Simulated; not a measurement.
# Cd4Sr2B4, r2SCAN: a self-consistent calculation at fixed positions

Program: an electronic-structure code (development build), plane waves with its own PAW datasets. The cell is a known structure type with other elements put in, at an estimated volume. It was generated, and needn't be a real material.

## Input

Lengths are in Å, energies in eV and positions fractional. Keys for the starting density, mixing and convergence are left out.

```yaml
crystal:
  lattice:
    - [0.0, 5.150861, 3.282105]
    - [0.0, -5.150861, 3.282105]
    - [5.848493, 0.0, -3.282105]
  atoms:
    - { symbol: Cd, position: [0.3699, 0.3699, 0.7398] }
    - { symbol: Cd, position: [0.6301, 0.6301, 0.2602] }
    - { symbol: Cd, position: [0.3801, 0.8801, 0.7602] }
    - { symbol: Cd, position: [0.1199, 0.6199, 0.2398] }
    - { symbol: Sr, position: [0.0, 0.0, 0.0] }
    - { symbol: Sr, position: [0.75, 0.25, 0.5] }
    - { symbol: B, position: [0.328, 0.672, 0.0] }
    - { symbol: B, position: [0.672, 0.328, 0.0] }
    - { symbol: B, position: [0.422, 0.578, 0.5] }
    - { symbol: B, position: [0.078, 0.922, 0.5] }
kpoints:
  mp_grid: { grid: [4, 4, 3], shift: [0.0, 0.0, 0.5] }
magnetization:
  spin_polarized: false
scf:
  occupations: { method: fermi_dirac }
  lower_state_search: "off"
hamiltonian:
  pseudopotentials: { kind: paw }
  xc: r2scan
basis:
  ecutwfc: 500
```

## Result

- Free energy: -40802.8301 eV per cell, -4080.2830 eV per atom (its zero depends on the PAW datasets)
- Energy extrapolated to zero smearing: -40802.7463 eV per cell
- Valence electrons: 112
- k-points at the start of the run: 17
- Spin: not polarised

Electrons near each atom are the smooth valence density's integral over a sphere (radii in Å: Cd 1.40, Sr 1.40, B 1.15). The spheres may overlap, only waves up to 11 Å⁻¹ are summed, and the values aren't ionic charges.

| Atom | Electrons |
|---|---|
| Cd 1 | 19.07 |
| Cd 2 | 19.07 |
| Cd 3 | 19.07 |
| Cd 4 | 19.07 |
| Sr 5 | 7.98 |
| Sr 6 | 7.98 |
| B 7 | 2.51 |
| B 8 | 2.51 |
| B 9 | 2.51 |
| B 10 | 2.51 |

Long-wave Fourier components of the smooth valence density, as its integral over the cell times exp(-iG·r), in electrons:

| h k l | d, Å | Re | Im |
|---|---|---|---|
| 1 0 0 | 5.004 | -18.4 | -18.4 |
| 0 1 0 | 5.004 | -18.4 | 18.4 |
| 0 1 -1 | 5.004 | -18.4 | -18.4 |
| 1 0 -1 | 5.004 | -18.4 | 18.4 |
| 1 -1 1 | 3.865 | 3.46 | 0.00 |
| 1 -1 -1 | 3.865 | 3.46 | 0.00 |
| 0 1 1 | 3.188 | 25.1 | 25.1 |
| 0 1 -2 | 3.188 | 25.1 | -25.1 |
| 1 0 1 | 3.188 | 25.1 | -25.1 |
| 1 0 -2 | 3.188 | 25.1 | 25.1 |
| 1 -2 0 | 2.945 | -11.1 | 11.1 |
| 1 -2 1 | 2.945 | -11.1 | -11.1 |
| 2 -1 0 | 2.945 | -11.1 | 11.1 |
| 2 -1 -1 | 2.945 | -11.1 | -11.1 |

This state isn't known to be the ground state.
